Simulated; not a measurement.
# BiAgCsBr6, PBE: a self-consistent calculation at fixed positions

Program: an electronic-structure code (development build), plane waves with its own PAW datasets. The cell is a crystal's, with a point defect. It was generated, and needn't be a real material.

## Input

Lengths are in Å, energies in eV and positions fractional. Keys for the starting density, mixing and convergence are left out.

```yaml
crystal:
  lattice:
    - [-0.075768, 5.59566, 5.39648]
    - [5.444801, -0.117038, 5.43775]
    - [5.394048, 5.586178, -0.066285]
  atoms:
    - { symbol: Bi, position: [0.994104, 0.004246, 0.019412] }
    - { symbol: Ag, position: [0.476473, 0.502729, 0.526028] }
    - { symbol: Cs, position: [0.232409, 0.261395, 0.244193] }
    - { symbol: Br, position: [0.293975, 0.730218, 0.247901] }
    - { symbol: Br, position: [0.264073, 0.748247, 0.719765] }
    - { symbol: Br, position: [0.734673, 0.245144, 0.765902] }
    - { symbol: Br, position: [0.751897, 0.233088, 0.260543] }
    - { symbol: Br, position: [0.24904, 0.250426, 0.755018] }
    - { symbol: Br, position: [0.740619, 0.77005, 0.249784] }
kpoints:
  mp_grid: { grid: [3, 3, 3], shift: [0.5, 0.0, 0.5] }
magnetization:
  spin_polarized: false
scf:
  occupations: { method: fermi_dirac }
  lower_state_search: "off"
hamiltonian:
  pseudopotentials: { kind: paw }
  xc: pbe
basis:
  ecutwfc: 420
```

## Result

- Free energy: -42363.4567 eV per cell, -4707.0507 eV per atom (its zero depends on the PAW datasets)
- Energy extrapolated to zero smearing: -42363.4007 eV per cell
- Valence electrons: 85
- k-points at the start of the run: 14
- Spin: not polarised

Electrons near each atom are the smooth valence density's integral over a sphere (radii in Å: Bi 1.40, Ag 1.40, Cs 1.40, Br 1.40). The spheres may overlap, only waves up to 11 Å⁻¹ are summed, and the values aren't ionic charges.

| Atom | Electrons |
|---|---|
| Bi 1 | 12.67 |
| Ag 2 | 18.01 |
| Cs 3 | 6.68 |
| Br 4 | 6.05 |
| Br 5 | 6.12 |
| Br 6 | 6.04 |
| Br 7 | 6.11 |
| Br 8 | 6.10 |
| Br 9 | 6.07 |

Long-wave Fourier components of the smooth valence density, as its integral over the cell times exp(-iG·r), in electrons:

| h k l | d, Å | Re | Im |
|---|---|---|---|
| 0 1 0 | 6.448 | -4.33 | -6.71 |
| 1 0 0 | 6.386 | -6.55 | -8.48 |
| 0 0 1 | 6.372 | -4.81 | -5.43 |
| 1 1 1 | 6.272 | -6.38 | 5.81 |
| 1 0 1 | 5.647 | 33.2 | -0.41 |
| 0 1 1 | 5.456 | 32.4 | -6.30 |
| 1 1 0 | 5.449 | 32.4 | 2.33 |
| 1 -1 0 | 3.970 | 20.7 | 7.05 |
| 0 1 -1 | 3.960 | 20.3 | 1.94 |
| 2 1 1 | 3.884 | 20.6 | 3.25 |
| 1 1 2 | 3.880 | 20.1 | -5.39 |
| 1 0 -1 | 3.865 | 19.5 | 6.55 |
| 1 2 1 | 3.846 | 20.4 | -2.03 |
| 1 -1 1 | 3.422 | -1.10 | -4.50 |

This state isn't known to be the ground state.
